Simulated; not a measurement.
# Tm2O2Cl2, PBE: a self-consistent calculation at fixed positions

Program: an electronic-structure code (development build), plane waves with its own PAW datasets. The cell is a known structure type with other elements put in, at an estimated volume. It was generated, and needn't be a real material.

## Input

Lengths are in Å, energies in eV and positions fractional. Keys for the starting density, mixing and convergence are left out.

```yaml
crystal:
  lattice:
    - [3.950756, 0.0, 0.0]
    - [0.0, 3.950756, 0.0]
    - [0.0, 0.0, 6.668499]
  atoms:
    - { symbol: Tm, position: [0.0, 0.5, 0.18] }
    - { symbol: Tm, position: [0.5, 0.0, 0.82] }
    - { symbol: O, position: [0.0, 0.0, 0.0] }
    - { symbol: O, position: [0.5, 0.5, 0.0] }
    - { symbol: Cl, position: [0.0, 0.5, 0.64] }
    - { symbol: Cl, position: [0.5, 0.0, 0.36] }
kpoints:
  mp_grid: { grid: [5, 5, 3], shift: [0.5, 0.5, 0.5] }
magnetization:
  spin_polarized: false
scf:
  occupations: { method: gaussian, width: 0.1344 }
  lower_state_search: "off"
hamiltonian:
  pseudopotentials: { kind: paw }
  xc: pbe
basis:
  ecutwfc: 420
```

## Result

- Free energy: -29126.5823 eV per cell, -4854.4304 eV per atom (its zero depends on the PAW datasets)
- Energy extrapolated to zero smearing: -29126.4312 eV per cell
- Valence electrons: 72
- k-points at the start of the run: 12
- Spin: not polarised

Electrons near each atom are the smooth valence density's integral over a sphere (radii in Å: Tm 1.40, O 0.95, Cl 1.28). The spheres may overlap, only waves up to 11 Å⁻¹ are summed, and the values aren't ionic charges.

| Atom | Electrons |
|---|---|
| Tm 1 | 20.78 |
| Tm 2 | 20.78 |
| O 3 | 5.63 |
| O 4 | 5.63 |
| Cl 5 | 6.26 |
| Cl 6 | 6.26 |

Long-wave Fourier components of the smooth valence density, as its integral over the cell times exp(-iG·r), in electrons:

| h k l | d, Å | Re | Im |
|---|---|---|---|
| 0 0 1 | 6.668 | 21.4 | 0.00 |
| 0 1 1 | 3.399 | 0.00 | 23.9 |
| 0 1 -1 | 3.399 | 0.00 | -23.9 |
| 1 0 1 | 3.399 | 0.00 | -23.9 |
| 1 0 -1 | 3.399 | 0.00 | 23.9 |
| 0 0 2 | 3.334 | -13.0 | 0.00 |
| 1 1 0 | 2.794 | -27.8 | 0.00 |
| 1 -1 0 | 2.794 | -27.8 | 0.00 |
| 1 1 1 | 2.577 | -0.57 | 0.00 |
| 1 1 -1 | 2.577 | -0.57 | 0.00 |
| 1 -1 1 | 2.577 | -0.57 | 0.00 |
| 1 -1 -1 | 2.577 | -0.57 | 0.00 |
| 0 1 2 | 2.548 | 0.00 | 27.1 |
| 0 1 -2 | 2.548 | 0.00 | -27.1 |

This state isn't known to be the ground state.
